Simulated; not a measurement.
# TmRu3Y2, PBE: a self-consistent calculation at fixed positions

Program: an electronic-structure code (development build), plane waves with its own PAW datasets. The cell is a known structure type with other elements put in, at an estimated volume. It was generated, and needn't be a real material.

## Input

Lengths are in Å, energies in eV and positions fractional. Keys for the starting density, mixing and convergence are left out.

```yaml
crystal:
  lattice:
    - [6.421982, 0.0, 0.0]
    - [-3.210991, 5.561606, 0.0]
    - [0.0, 0.0, 3.471342]
  atoms:
    - { symbol: Tm, position: [0.0, 0.0, 0.0] }
    - { symbol: Ru, position: [0.5, 0.0, 0.5] }
    - { symbol: Ru, position: [0.5, 0.5, 0.5] }
    - { symbol: Ru, position: [0.0, 0.5, 0.5] }
    - { symbol: "Y", position: [0.3333, 0.6667, 0.0] }
    - { symbol: "Y", position: [0.6666, 0.3333, 0.0] }
kpoints:
  mp_grid: { grid: [3, 3, 5], shift: [0.0, 0.0, 0.5] }
magnetization:
  spin_polarized: false
scf:
  occupations: { method: fermi_dirac }
  lower_state_search: "off"
hamiltonian:
  pseudopotentials: { kind: paw }
  xc: pbe
basis:
  ecutwfc: 420
```

## Result

- Free energy: -38241.3063 eV per cell, -6373.5510 eV per atom (its zero depends on the PAW datasets)
- Energy extrapolated to zero smearing: -38241.0049 eV per cell
- Valence electrons: 93
- k-points at the start of the run: 12
- Spin: not polarised

Electrons near each atom are the smooth valence density's integral over a sphere (radii in Å: Tm 1.40, Ru 1.40, Y 1.40). The spheres may overlap, only waves up to 11 Å⁻¹ are summed, and the values aren't ionic charges.

| Atom | Electrons |
|---|---|
| Tm 1 | 20.69 |
| Ru 2 | 15.33 |
| Ru 3 | 15.33 |
| Ru 4 | 15.33 |
| Y 5 | 9.72 |
| Y 6 | 9.72 |

Long-wave Fourier components of the smooth valence density, as its integral over the cell times exp(-iG·r), in electrons:

| h k l | d, Å | Re | Im |
|---|---|---|---|
| 0 1 0 | 5.562 | -2.33 | 0.00 |
| 1 0 0 | 5.562 | -2.33 | 0.00 |
| 1 -1 0 | 5.562 | -2.33 | 0.00 |
| 0 0 1 | 3.471 | -3.42 | 0.00 |
| 1 1 0 | 3.211 | 17.5 | 0.00 |
| 1 -2 0 | 3.211 | 17.5 | 0.00 |
| 2 -1 0 | 3.211 | 17.5 | 0.01 |
| 0 1 1 | 2.945 | 19.9 | 0.00 |
| 0 1 -1 | 2.945 | 19.9 | 0.00 |
| 1 0 1 | 2.945 | 19.9 | 0.00 |
| 1 0 -1 | 2.945 | 19.9 | 0.00 |
| 1 -1 1 | 2.945 | 19.9 | 0.00 |
| 1 -1 -1 | 2.945 | 19.9 | 0.00 |
| 0 2 0 | 2.781 | 37.2 | 0.00 |

This state isn't known to be the ground state.
